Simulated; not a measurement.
# Ba2Cu4O4, r2SCAN: a self-consistent calculation at fixed positions

Program: an electronic-structure code (development build), plane waves with its own PAW datasets. The cell is strained, with displaced atoms. It was generated, and needn't be a real material.

## Input

Lengths are in Å, energies in eV and positions fractional. Keys for the starting density, mixing and convergence are left out.

```yaml
crystal:
  lattice:
    - [-0.003886, 5.604302, -0.118613]
    - [5.700809, -0.003886, 0.093192]
    - [2.766508, 2.904518, -4.878768]
  atoms:
    - { symbol: Ba, position: [0.866214, 0.142713, 0.745534] }
    - { symbol: Ba, position: [0.162648, 0.881532, 0.217286] }
    - { symbol: Cu, position: [0.498235, 0.508363, 0.009606] }
    - { symbol: Cu, position: [0.530693, 0.013331, 0.473268] }
    - { symbol: Cu, position: [0.007186, 0.471158, 0.005108] }
    - { symbol: Cu, position: [0.517087, 0.506856, 0.504312] }
    - { symbol: O, position: [0.383132, 0.111382, 0.729973] }
    - { symbol: O, position: [0.155578, 0.363936, 0.240123] }
    - { symbol: O, position: [0.568748, 0.855045, 0.281667] }
    - { symbol: O, position: [0.860406, 0.616603, 0.767334] }
kpoints:
  mp_grid: { grid: [4, 4, 4], shift: [0.0, 0.5, 0.5] }
magnetization:
  spin_polarized: false
scf:
  occupations: { method: fermi_dirac }
  lower_state_search: "off"
hamiltonian:
  pseudopotentials: { kind: paw }
  xc: r2scan
basis:
  ecutwfc: 500
```

## Result

- Free energy: -40731.4752 eV per cell, -4073.1475 eV per atom (its zero depends on the PAW datasets)
- Energy extrapolated to zero smearing: -40731.4752 eV per cell
- Valence electrons: 120
- k-points at the start of the run: 32
- Spin: not polarised

Electrons near each atom are the smooth valence density's integral over a sphere (radii in Å: Ba 1.40, Cu 1.40, O 0.95). The spheres may overlap, only waves up to 11 Å⁻¹ are summed, and the values aren't ionic charges.

| Atom | Electrons |
|---|---|
| Ba 1 | 7.43 |
| Ba 2 | 7.46 |
| Cu 3 | 19.81 |
| Cu 4 | 19.50 |
| Cu 5 | 18.71 |
| Cu 6 | 18.89 |
| O 7 | 5.75 |
| O 8 | 5.81 |
| O 9 | 5.81 |
| O 10 | 5.73 |

Long-wave Fourier components of the smooth valence density, as the integral over the cell of the density times exp(-iG·r), in electrons:

| h k l | d, Å | Re | Im |
|---|---|---|---|
| 0 1 0 | 4.989 | -25.1 | -3.20 |
| 1 0 1 | 4.945 | 23.5 | -1.97 |
| 0 0 1 | 4.861 | 0.47 | -3.76 |
| 0 1 1 | 4.846 | -25.5 | -2.71 |
| 1 0 0 | 4.766 | -28.4 | 1.73 |
| 1 -1 0 | 3.995 | -1.80 | 5.12 |
| 1 1 1 | 3.994 | -0.20 | -2.41 |
| 1 -1 1 | 3.171 | 11.5 | 4.21 |
| 1 1 2 | 3.097 | 10.5 | -6.45 |
| 1 1 0 | 3.075 | -10.1 | -4.38 |
| 1 -1 -1 | 3.008 | -11.0 | 0.37 |
| 1 0 2 | 2.858 | -33.4 | 0.63 |
| 0 1 -1 | 2.858 | -33.1 | 0.45 |
| 0 2 1 | 2.849 | 22.5 | 6.06 |

This state isn't known to be the ground state.
